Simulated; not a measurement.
# VO6SiBa2, r2SCAN: a self-consistent calculation at fixed positions

Program: an electronic-structure code (development build), plane waves with its own PAW datasets. The cell is a known structure type with other elements put in, at an estimated volume. It was generated, and needn't be a real material.

## Input

Lengths are in Å, energies in eV and positions fractional. Keys for the starting density, mixing and convergence are left out.

```yaml
crystal:
  lattice:
    - [0.0, 5.812746, 0.0]
    - [5.812746, 0.0, 0.0]
    - [2.906373, 2.906373, -4.128041]
  atoms:
    - { symbol: V, position: [0.5, 0.5, 0.0] }
    - { symbol: O, position: [0.269, 0.269, 0.462] }
    - { symbol: O, position: [0.731, 0.731, 0.538] }
    - { symbol: Si, position: [0.0, 0.0, 0.0] }
    - { symbol: O, position: [0.3, 0.242, 0.0] }
    - { symbol: O, position: [0.242, 0.7, 0.0] }
    - { symbol: O, position: [0.7, 0.758, 0.0] }
    - { symbol: O, position: [0.758, 0.3, 0.0] }
    - { symbol: Ba, position: [0.75, 0.25, 0.5] }
    - { symbol: Ba, position: [0.25, 0.75, 0.5] }
kpoints:
  mp_grid: { grid: [4, 4, 4], shift: [0.0, 0.0, 0.0] }
magnetization:
  spin_polarized: false
scf:
  occupations: { method: fermi_dirac }
  lower_state_search: "off"
hamiltonian:
  pseudopotentials: { kind: paw }
  xc: r2scan
basis:
  ecutwfc: 500
```

## Result

- Free energy: -18905.2229 eV per cell, -1890.5223 eV per atom (its zero depends on the PAW datasets)
- Energy extrapolated to zero smearing: -18905.1970 eV per cell
- Valence electrons: 73
- k-points at the start of the run: 14
- Spin: not polarised

Electrons near each atom are the smooth valence density's integral over a sphere (radii in Å: V 1.40, O 0.95, Si 1.40, Ba 1.40). The spheres may overlap, only waves up to 11 Å⁻¹ are summed, and the values aren't ionic charges.

| Atom | Electrons |
|---|---|
| V 1 | 13.51 |
| O 2 | 5.66 |
| O 3 | 5.66 |
| Si 4 | 2.84 |
| O 5 | 5.66 |
| O 6 | 5.66 |
| O 7 | 5.66 |
| O 8 | 5.66 |
| Ba 9 | 7.38 |
| Ba 10 | 7.38 |

Long-wave Fourier components of the smooth valence density, as its integral over the cell times exp(-iG·r), in electrons:

| h k l | d, Å | Re | Im |
|---|---|---|---|
| 0 1 0 | 4.753 | -12.3 | 0.00 |
| 0 1 1 | 4.753 | -12.3 | 0.00 |
| 1 0 0 | 4.753 | -12.3 | 0.00 |
| 1 0 1 | 4.753 | -12.3 | 0.00 |
| 0 0 1 | 4.128 | 11.4 | 0.00 |
| 1 1 1 | 4.110 | 10.8 | 0.00 |
| 1 -1 0 | 4.110 | 10.8 | 0.00 |
| 1 1 0 | 2.913 | 6.23 | 0.00 |
| 1 1 2 | 2.913 | 6.23 | 0.00 |
| 1 -1 1 | 2.913 | 6.23 | 0.00 |
| 1 -1 -1 | 2.913 | 6.23 | 0.00 |
| 0 2 1 | 2.906 | 7.99 | 0.00 |
| 2 0 1 | 2.906 | 7.99 | 0.00 |
| 0 1 2 | 2.487 | -5.83 | 0.00 |

This state isn't known to be the ground state.
